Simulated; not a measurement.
# Cr3AlGa4, PBE: a self-consistent calculation at fixed positions

Program: an electronic-structure code (development build), plane waves with its own PAW datasets. The cell is a known structure type with other elements put in, at an estimated volume. It was generated, and needn't be a real material.

## Input

Lengths are in Å, energies in eV and positions fractional. Keys for the starting density, mixing and convergence are left out.

```yaml
crystal:
  lattice:
    - [3.445646, 0.0, 0.0]
    - [0.0, 9.261618, 0.0]
    - [0.0, 0.0, 3.42252]
  atoms:
    - { symbol: Cr, position: [0.0, 0.312, 0.0] }
    - { symbol: Cr, position: [0.0, 0.688, 0.0] }
    - { symbol: Al, position: [0.5, 0.5, 0.5] }
    - { symbol: Ga, position: [0.5, 0.212, 0.5] }
    - { symbol: Ga, position: [0.5, 0.788, 0.5] }
    - { symbol: Ga, position: [0.0, 0.106, 0.5] }
    - { symbol: Ga, position: [0.0, 0.894, 0.5] }
    - { symbol: Cr, position: [0.5, 0.0, 0.0] }
kpoints:
  mp_grid: { grid: [5, 2, 5], shift: [0.5, 0.0, 0.5] }
magnetization:
  spin_polarized: false
scf:
  occupations: { method: fermi_dirac }
  lower_state_search: "off"
hamiltonian:
  pseudopotentials: { kind: paw }
  xc: pbe
basis:
  ecutwfc: 420
```

## Result

- Free energy: -25792.8810 eV per cell, -3224.1101 eV per atom (its zero depends on the PAW datasets)
- Energy extrapolated to zero smearing: -25792.7386 eV per cell
- Valence electrons: 97
- k-points at the start of the run: 18
- Spin: not polarised

Electrons near each atom are the smooth valence density's integral over a sphere (radii in Å: Cr 1.40, Al 1.40, Ga 1.40). The spheres may overlap, only waves up to 11 Å⁻¹ are summed, and the values aren't ionic charges.

| Atom | Electrons |
|---|---|
| Cr 1 | 13.41 |
| Cr 2 | 13.41 |
| Al 3 | 1.91 |
| Ga 4 | 13.31 |
| Ga 5 | 13.31 |
| Ga 6 | 13.81 |
| Ga 7 | 13.81 |
| Cr 8 | 13.79 |

Long-wave Fourier components of the smooth valence density, as its integral over the cell times exp(-iG·r), in electrons:

| h k l | d, Å | Re | Im |
|---|---|---|---|
| 0 1 0 | 9.262 | 26.0 | 0.00 |
| 0 2 0 | 4.631 | -17.7 | 0.00 |
| 1 0 0 | 3.446 | 9.44 | 0.00 |
| 0 0 1 | 3.422 | -9.15 | 0.00 |
| 1 1 0 | 3.229 | -6.28 | 0.00 |
| 1 -1 0 | 3.229 | -6.28 | 0.00 |
| 0 1 1 | 3.210 | -16.3 | 0.00 |
| 0 1 -1 | 3.210 | -16.3 | 0.00 |
| 0 3 0 | 3.087 | 6.79 | 0.00 |
| 1 2 0 | 2.764 | -2.25 | 0.00 |
| 1 -2 0 | 2.764 | -2.25 | 0.00 |
| 0 2 1 | 2.752 | 7.30 | 0.00 |
| 0 2 -1 | 2.752 | 7.30 | 0.00 |
| 1 0 1 | 2.428 | 7.91 | 0.00 |

This state isn't known to be the ground state.
